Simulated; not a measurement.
# BaTb2CoO5, PBE: a self-consistent calculation at fixed positions

Program: an electronic-structure code (development build), plane waves with its own PAW datasets. The cell is a known structure type with other elements put in, then strained and with its atoms displaced. It was generated, and needn't be a real material.

## Input

Lengths are in Å, energies in eV and positions fractional. Keys for the starting density, mixing and convergence are left out.

```yaml
crystal:
  lattice:
    - [0.158821, 5.761259, 0.018226]
    - [3.832869, 0.102177, 0.00506]
    - [1.988047, 2.913647, -5.67852]
  atoms:
    - { symbol: Ba, position: [0.023105, 0.940358, 0.016789] }
    - { symbol: Tb, position: [0.70408, 0.168535, 0.634283] }
    - { symbol: Tb, position: [0.275355, 0.849375, 0.375687] }
    - { symbol: Co, position: [0.505716, 0.535922, 0.019598] }
    - { symbol: O, position: [0.46716, 0.980294, 0.013076] }
    - { symbol: O, position: [0.091395, 0.31506, 0.32946] }
    - { symbol: O, position: [0.569982, 0.368606, 0.327105] }
    - { symbol: O, position: [0.881639, 0.6654, 0.69507] }
    - { symbol: O, position: [0.379468, 0.675963, 0.706109] }
kpoints:
  mp_grid: { grid: [4, 5, 3], shift: [0.0, 0.0, 0.0] }
magnetization:
  spin_polarized: false
scf:
  occupations: { method: fermi_dirac }
  lower_state_search: "off"
hamiltonian:
  pseudopotentials: { kind: paw }
  xc: pbe
basis:
  ecutwfc: 420
```

## Result

- Free energy: -33797.7499 eV per cell, -3755.3055 eV per atom (its zero depends on the PAW datasets)
- Energy extrapolated to zero smearing: -33797.0243 eV per cell
- Valence electrons: 95
- k-points at the start of the run: 31
- Spin: not polarised

Electrons near each atom are the smooth valence density's integral over a sphere (radii in Å: Ba 1.40, Tb 1.40, Co 1.39, O 0.95). The spheres may overlap, only waves up to 11 Å⁻¹ are summed, and the values aren't ionic charges.

| Atom | Electrons |
|---|---|
| Ba 1 | 7.43 |
| Tb 2 | 17.14 |
| Tb 3 | 17.30 |
| Co 4 | 17.29 |
| O 5 | 5.90 |
| O 6 | 5.72 |
| O 7 | 5.58 |
| O 8 | 5.66 |
| O 9 | 5.56 |

Long-wave Fourier components of the smooth valence density, as its integral over the cell times exp(-iG·r), in electrons:

| h k l | d, Å | Re | Im |
|---|---|---|---|
| 0 0 1 | 5.690 | -3.01 | -1.59 |
| 1 0 0 | 5.149 | -21.2 | -2.75 |
| 1 0 1 | 5.123 | -31.7 | -0.09 |
| 0 1 0 | 3.631 | -0.05 | 5.14 |
| 0 1 1 | 3.626 | -8.73 | 6.98 |
| 1 1 1 | 3.270 | -13.7 | -5.02 |
| 1 0 -1 | 3.176 | 7.53 | -0.76 |
| 1 0 2 | 3.158 | 11.8 | 2.08 |
| 1 -1 0 | 3.111 | -9.49 | -2.44 |
| 2 0 1 | 2.877 | 22.8 | -2.75 |
| 0 0 2 | 2.845 | 5.98 | -2.09 |
| 1 1 0 | 2.842 | 26.7 | -4.77 |
| 1 1 2 | 2.829 | 24.5 | -5.97 |
| 1 -1 -1 | 2.731 | 27.8 | 7.02 |

This state isn't known to be the ground state.
